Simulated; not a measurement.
# YH2, PBE: a self-consistent calculation at fixed positions

Program: an electronic-structure code (development build), plane waves with its own PAW datasets. The cell is a known structure type with other elements put in, at an estimated volume. It was generated, and needn't be a real material.

## Input

Lengths are in Å, energies in eV and positions fractional. Keys for the starting density, mixing and convergence are left out.

```yaml
crystal:
  lattice:
    - [0.0, 2.639196, 2.639196]
    - [2.639196, 0.0, 2.639196]
    - [2.639196, 2.639196, 0.0]
  atoms:
    - { symbol: "Y", position: [0.0, 0.0, 0.0] }
    - { symbol: H, position: [0.25, 0.25, 0.25] }
    - { symbol: H, position: [0.75, 0.75, 0.75] }
kpoints:
  mp_grid: { grid: [6, 6, 6], shift: [0.0, 0.0, 0.0] }
magnetization:
  spin_polarized: false
scf:
  occupations: { method: fermi_dirac }
  lower_state_search: "off"
hamiltonian:
  pseudopotentials: { kind: paw }
  xc: pbe
basis:
  ecutwfc: 420
```

## Result

- Free energy: -3882.5467 eV per cell, -1294.1822 eV per atom (its zero depends on the PAW datasets)
- Energy extrapolated to zero smearing: -3882.5364 eV per cell
- Valence electrons: 13
- k-points at the start of the run: 16
- Spin: not polarised

Electrons near each atom are the smooth valence density's integral over a sphere (radii in Å: Y 1.40, H 0.66). The spheres may overlap, only waves up to 11 Å⁻¹ are summed, and the values aren't ionic charges.

| Atom | Electrons |
|---|---|
| Y 1 | 8.85 |
| H 2 | 0.68 |
| H 3 | 0.68 |

Long-wave Fourier components of the smooth valence density, as its integral over the cell times exp(-iG·r), in electrons:

| h k l | d, Å | Re | Im |
|---|---|---|---|
| 0 0 1 | 3.047 | 5.29 | 0.00 |
| 0 1 0 | 3.047 | 5.29 | 0.00 |
| 1 0 0 | 3.047 | 5.29 | 0.00 |
| 1 1 1 | 3.047 | 5.29 | 0.00 |
| 0 1 1 | 2.639 | 3.16 | 0.00 |
| 1 0 1 | 2.639 | 3.16 | 0.00 |
| 1 1 0 | 2.639 | 3.16 | 0.00 |
| 0 1 -1 | 1.866 | 3.33 | 0.00 |
| 1 0 -1 | 1.866 | 3.33 | 0.00 |
| 1 1 2 | 1.866 | 3.33 | 0.00 |
| 1 -1 0 | 1.866 | 3.33 | 0.00 |
| 1 2 1 | 1.866 | 3.33 | 0.00 |
| 2 1 1 | 1.866 | 3.33 | 0.00 |
| 0 1 2 | 1.591 | 1.56 | 0.00 |

This state isn't known to be the ground state.
